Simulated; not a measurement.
# NiTi, r2SCANh: a self-consistent calculation at fixed positions

Program: an electronic-structure code (development build), plane waves with its own PAW datasets. The cell is a known structure type with other elements put in, at an estimated volume. It was generated, and needn't be a real material.

## Input

Lengths are in Å, energies in eV and positions fractional. Keys for the starting density, mixing and convergence are left out.

```yaml
crystal:
  lattice:
    - [2.9263, 0.0, 0.0]
    - [0.0, 2.9263, 0.0]
    - [0.0, 0.0, 3.266567]
  atoms:
    - { symbol: Ni, position: [0.5, 0.5, 0.5], spin: 2.0 }
    - { symbol: Ti, position: [0.0, 0.0, 0.0], spin: 1.0 }
kpoints:
  mp_grid: { grid: [6, 6, 6], shift: [0, 0, 0] }
magnetization:
  spin_polarized: true
scf:
  occupations: { method: fermi_dirac }
hamiltonian:
  pseudopotentials: { kind: paw }
  xc: r2scanh
basis:
  ecutwfc: 500
```

## Result

- Free energy: -8348.4845 eV per cell, -4174.2422 eV per atom (its zero depends on the PAW datasets)
- Energy extrapolated to zero smearing: -8348.4742 eV per cell
- Valence electrons: 30
- k-points at the start of the run: 40
- Spin: collinear
- Total spin moment of the cell: about 1.7 μB

Electrons near each atom are the smooth valence density's integral over a sphere (radii in Å: Ni 1.38, Ti 1.40). The spheres may overlap, only waves up to 11 Å⁻¹ are summed, and the values aren't ionic charges. The spin moments are the program's own, from other spheres that don't overlap.

| Atom | Electrons | Spin moment, μB |
|---|---|---|
| Ni 1 | 17.78 | 0.95 |
| Ti 2 | 11.02 | 0.66 |

Long-wave Fourier components of the smooth valence density, as its integral over the cell times exp(-iG·r), in electrons:

| h k l | d, Å | Re | Im |
|---|---|---|---|
| 0 0 1 | 3.267 | -6.41 | 0.00 |
| 0 1 0 | 2.926 | -6.37 | 0.00 |
| 1 0 0 | 2.926 | -6.37 | 0.00 |
| 0 1 1 | 2.180 | 16.4 | 0.00 |
| 0 1 -1 | 2.180 | 16.4 | 0.00 |
| 1 0 1 | 2.180 | 16.4 | 0.00 |
| 1 0 -1 | 2.180 | 16.4 | 0.00 |
| 1 1 0 | 2.069 | 15.7 | 0.00 |
| 1 -1 0 | 2.069 | 15.7 | 0.00 |
| 1 1 1 | 1.748 | -5.26 | 0.00 |
| 1 1 -1 | 1.748 | -5.26 | 0.00 |
| 1 -1 1 | 1.748 | -5.26 | 0.00 |
| 1 -1 -1 | 1.748 | -5.26 | 0.00 |
| 0 0 2 | 1.633 | 12.2 | 0.00 |

This state isn't known to be the ground state.
